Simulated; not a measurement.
# HgO4, BLYP: a self-consistent calculation at fixed positions

Program: an electronic-structure code (development build), plane waves with its own PAW datasets. The system is an isolated atom, molecule or cluster in a periodic box.

## Input

Lengths are in Å, energies in eV and positions fractional. Keys for the starting density, mixing and convergence are left out.

```yaml
crystal:
  lattice:
    - [9.993926, 0.0, 0.0]
    - [0.0, 10.294111, 0.0]
    - [0.0, 0.0, 10.28235]
  atoms:
    - { symbol: Hg, position: [0.503111456, 0.51380494, 0.479984751] }
    - { symbol: O, position: [0.386000758, 0.538924303, 0.375173249] }
    - { symbol: O, position: [0.57068517, 0.374744634, 0.450901982] }
    - { symbol: O, position: [0.437535576, 0.516009736, 0.624826751] }
    - { symbol: O, position: [0.613999242, 0.625255366, 0.468781829] }
kpoints:
  mp_grid: { grid: [1, 1, 1], shift: [0.0, 0.0, 0.0] }
magnetization:
  spin_polarized: false
scf:
  occupations: { method: gaussian, width: 0.0866 }
  lower_state_search: "off"
hamiltonian:
  pseudopotentials: { kind: paw }
  xc: blyp
basis:
  ecutwfc: 420
```

## Result

- Free energy: -16092.1864 eV per cell, -3218.4373 eV per atom (its zero depends on the PAW datasets)
- Energy extrapolated to zero smearing: -16092.1864 eV per cell
- Valence electrons: 44
- k-points at the start of the run: 1
- Spin: not polarised

Electrons near each atom are the smooth valence density's integral over a sphere (radii in Å: Hg 1.40, O 0.95). The spheres may overlap, only waves up to 11 Å⁻¹ are summed, and the values aren't ionic charges.

| Atom | Electrons |
|---|---|
| Hg 1 | 22.30 |
| O 2 | 5.87 |
| O 3 | 5.87 |
| O 4 | 5.83 |
| O 5 | 5.90 |

Long-wave Fourier components of the smooth valence density, as its integral over the cell times exp(-iG·r), in electrons:

| h k l | d, Å | Re | Im |
|---|---|---|---|
| 0 1 0 | 10.294 | -38.5 | 3.64 |
| 0 0 1 | 10.282 | -38.3 | -5.29 |
| 1 0 0 | 9.994 | -38.3 | 0.63 |
| 0 1 1 | 7.275 | 33.7 | 1.10 |
| 0 1 -1 | 7.275 | 33.0 | -7.16 |
| 1 1 0 | 7.170 | 34.0 | -1.36 |
| 1 -1 0 | 7.170 | 33.6 | 3.63 |
| 1 0 1 | 7.167 | 33.9 | 1.75 |
| 1 0 -1 | 7.167 | 33.1 | -6.13 |
| 1 1 1 | 5.882 | -29.4 | -1.00 |
| 1 1 -1 | 5.882 | -29.2 | 6.00 |
| 1 -1 1 | 5.882 | -29.7 | -4.12 |
| 1 -1 -1 | 5.882 | -29.6 | 0.92 |
| 0 2 0 | 5.147 | 26.0 | -6.45 |

This state isn't known to be the ground state.
